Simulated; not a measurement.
# Mg3Se3Ba6I6F6, a composed functional: a self-consistent calculation at fixed positions

Program: an electronic-structure code (development build), plane waves with its own PAW datasets. The cell is a stack of two films. It was generated, and needn't be a real material.

## Input

Lengths are in Å, energies in eV and positions fractional. Keys for the starting density, mixing and convergence are left out.

```yaml
crystal:
  lattice:
    - [5.061149, -0.015861, -0.038414]
    - [0.013355, -4.430721, 0.02744]
    - [-0.230071, -0.195183, 29.742326]
  atoms:
    - { symbol: Mg, position: [0.949791, 0.488703, 0.028704] }
    - { symbol: Mg, position: [0.42383, 0.943084, 0.088211] }
    - { symbol: Mg, position: [0.925573, 0.392176, 0.150924] }
    - { symbol: Se, position: [0.491046, 0.438512, 0.038557] }
    - { symbol: Se, position: [4.8e-05, 0.943562, 0.093543] }
    - { symbol: Se, position: [0.378501, 0.506586, 0.143716] }
    - { symbol: Ba, position: [0.301223, 0.118987, 0.358705] }
    - { symbol: Ba, position: [0.271543, 0.048847, 0.639188] }
    - { symbol: Ba, position: [0.324567, 0.060068, 0.908869] }
    - { symbol: Ba, position: [0.853236, 0.609996, 0.271986] }
    - { symbol: Ba, position: [0.8043, 0.614542, 0.540625] }
    - { symbol: Ba, position: [0.780497, 0.587481, 0.809652] }
    - { symbol: I, position: [0.35539, 0.147621, 0.241078] }
    - { symbol: I, position: [0.29139, 0.19163, 0.494429] }
    - { symbol: I, position: [0.366638, 0.16386, 0.761742] }
    - { symbol: I, position: [0.851121, 0.582455, 0.419037] }
    - { symbol: I, position: [0.83632, 0.622417, 0.680056] }
    - { symbol: I, position: [0.833383, 0.568971, 0.947715] }
    - { symbol: F, position: [0.313452, 0.65292, 0.318332] }
    - { symbol: F, position: [0.333149, 0.641838, 0.581069] }
    - { symbol: F, position: [0.309474, 0.651368, 0.854042] }
    - { symbol: F, position: [0.841689, 0.120621, 0.322405] }
    - { symbol: F, position: [0.832556, 0.19655, 0.584823] }
    - { symbol: F, position: [0.867884, 0.17492, 0.846892] }
kpoints:
  mp_grid: { grid: [4, 4, 1], shift: [0.0, 0.0, 0.0] }
magnetization:
  spin_polarized: false
scf:
  occupations: { method: fermi_dirac }
  lower_state_search: "off"
hamiltonian:
  pseudopotentials: { kind: paw }
  xc: { exchange: r2scan, correlation: pbe }
basis:
  ecutwfc: 500
```

## Result

- Free energy: -108059.9743 eV per cell, -4502.4989 eV per atom (its zero depends on the PAW datasets)
- Energy extrapolated to zero smearing: -108059.9603 eV per cell
- Valence electrons: 282
- k-points at the start of the run: 10
- Spin: not polarised

Electrons near each atom are the smooth valence density's integral over a sphere (radii in Å: Mg 1.40, Se 1.40, Ba 1.40, I 1.40, F 0.96). The spheres may overlap, only waves up to 11 Å⁻¹ are summed, and the values aren't ionic charges.

| Atom | Electrons |
|---|---|
| Mg 1 | 9.05 |
| Mg 2 | 9.30 |
| Mg 3 | 8.86 |
| Se 4 | 15.27 |
| Se 5 | 15.33 |
| Se 6 | 15.23 |
| Ba 7 | 7.36 |
| Ba 8 | 7.32 |
| Ba 9 | 7.31 |
| Ba 10 | 7.33 |
| Ba 11 | 7.39 |
| Ba 12 | 7.45 |
| I 13 | 15.21 |
| I 14 | 15.17 |
| I 15 | 15.19 |
| I 16 | 15.14 |
| I 17 | 15.19 |
| I 18 | 15.26 |
| F 19 | 6.77 |
| F 20 | 6.73 |
| F 21 | 6.73 |
| F 22 | 6.74 |
| F 23 | 6.77 |
| F 24 | 6.78 |

Long-wave Fourier components of the smooth valence density, as its integral over the cell times exp(-iG·r), in electrons:

| h k l | d, Å | Re | Im |
|---|---|---|---|
| 0 0 1 | 29.738 | 20.4 | -15.6 |
| 0 0 2 | 14.869 | 8.23 | -20.5 |
| 0 0 3 | 9.913 | -2.23 | -16.7 |
| 0 0 4 | 7.434 | -10.9 | -25.7 |
| 0 0 5 | 5.948 | -22.1 | -5.98 |
| 1 0 0 | 5.061 | 3.15 | -10.3 |
| 1 0 -1 | 5.002 | 9.80 | -0.97 |
| 1 0 1 | 4.976 | -21.4 | 3.66 |
| 0 0 6 | 4.956 | -9.09 | 12.1 |
| 1 0 -2 | 4.813 | 22.7 | 7.38 |
| 1 0 2 | 4.768 | 0.26 | 17.7 |
| 1 0 -3 | 4.536 | 10.6 | 25.2 |
| 1 0 3 | 4.479 | 8.78 | 25.2 |
| 0 1 0 | 4.430 | -33.9 | -13.5 |

This state isn't known to be the ground state.
